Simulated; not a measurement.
# F8Hg2Au2, PBE: a self-consistent calculation at fixed positions

Program: an electronic-structure code (development build), plane waves with its own PAW datasets. The cell is a known structure type with other elements put in, at an estimated volume. It was generated, and needn't be a real material.

## Input

Lengths are in Å, energies in eV and positions fractional. Keys for the starting density, mixing and convergence are left out.

```yaml
crystal:
  lattice:
    - [0.0, 5.820735, 0.0]
    - [5.820735, 0.0, 0.0]
    - [2.910367, 2.910367, -5.529212]
  atoms:
    - { symbol: F, position: [0.785, 0.285, 0.764] }
    - { symbol: F, position: [0.285, 0.451, 0.764] }
    - { symbol: F, position: [0.451, 0.951, 0.764] }
    - { symbol: F, position: [0.951, 0.785, 0.764] }
    - { symbol: F, position: [0.715, 0.549, 0.236] }
    - { symbol: F, position: [0.215, 0.715, 0.236] }
    - { symbol: F, position: [0.049, 0.215, 0.236] }
    - { symbol: F, position: [0.549, 0.049, 0.236] }
    - { symbol: Hg, position: [0.25, 0.25, 0.5] }
    - { symbol: Hg, position: [0.75, 0.75, 0.5] }
    - { symbol: Au, position: [0.5, 0.0, 0.0] }
    - { symbol: Au, position: [0.0, 0.5, 0.0] }
kpoints:
  mp_grid: { grid: [4, 4, 3], shift: [0.0, 0.0, 0.5] }
magnetization:
  spin_polarized: false
scf:
  occupations: { method: cold, width: 0.0328 }
  lower_state_search: "off"
hamiltonian:
  pseudopotentials: { kind: paw }
  xc: pbe
total_charge: -1
basis:
  ecutwfc: 420
```

## Result

- Free energy: -60374.2862 eV per cell, -5031.1905 eV per atom (its zero depends on the PAW datasets)
- Energy extrapolated to zero smearing: -60374.2858 eV per cell
- Valence electrons: 135
- k-points at the start of the run: 17
- Spin: not polarised

Electrons near each atom are the smooth valence density's integral over a sphere (radii in Å: F 0.96, Hg 1.40, Au 1.40). The spheres may overlap, only waves up to 11 Å⁻¹ are summed, and the values aren't ionic charges.

| Atom | Electrons |
|---|---|
| F 1 | 6.73 |
| F 2 | 6.73 |
| F 3 | 6.73 |
| F 4 | 6.73 |
| F 5 | 6.73 |
| F 6 | 6.73 |
| F 7 | 6.73 |
| F 8 | 6.73 |
| Hg 9 | 18.45 |
| Hg 10 | 18.45 |
| Au 11 | 18.59 |
| Au 12 | 18.59 |

Long-wave Fourier components of the smooth valence density, as its integral over the cell times exp(-iG·r), in electrons:

| h k l | d, Å | Re | Im |
|---|---|---|---|
| 0 0 1 | 5.529 | 2.39 | 0.00 |
| 1 1 1 | 4.116 | -10.1 | 0.00 |
| 1 -1 0 | 4.116 | -10.1 | 0.00 |
| 1 1 0 | 3.302 | -52.9 | 0.00 |
| 1 -1 1 | 3.302 | -52.9 | 0.00 |
| 1 1 2 | 3.302 | -52.9 | 0.00 |
| 1 -1 -1 | 3.302 | -52.9 | 0.00 |
| 0 2 1 | 2.910 | 25.3 | 0.00 |
| 2 0 1 | 2.910 | 25.3 | 0.00 |
| 0 0 2 | 2.765 | 4.05 | 0.00 |
| 0 2 0 | 2.575 | -3.74 | 0.00 |
| 0 2 2 | 2.575 | -3.74 | 0.00 |
| 2 0 0 | 2.575 | -3.74 | 0.00 |
| 2 0 2 | 2.575 | -3.74 | 0.00 |

This state isn't known to be the ground state.
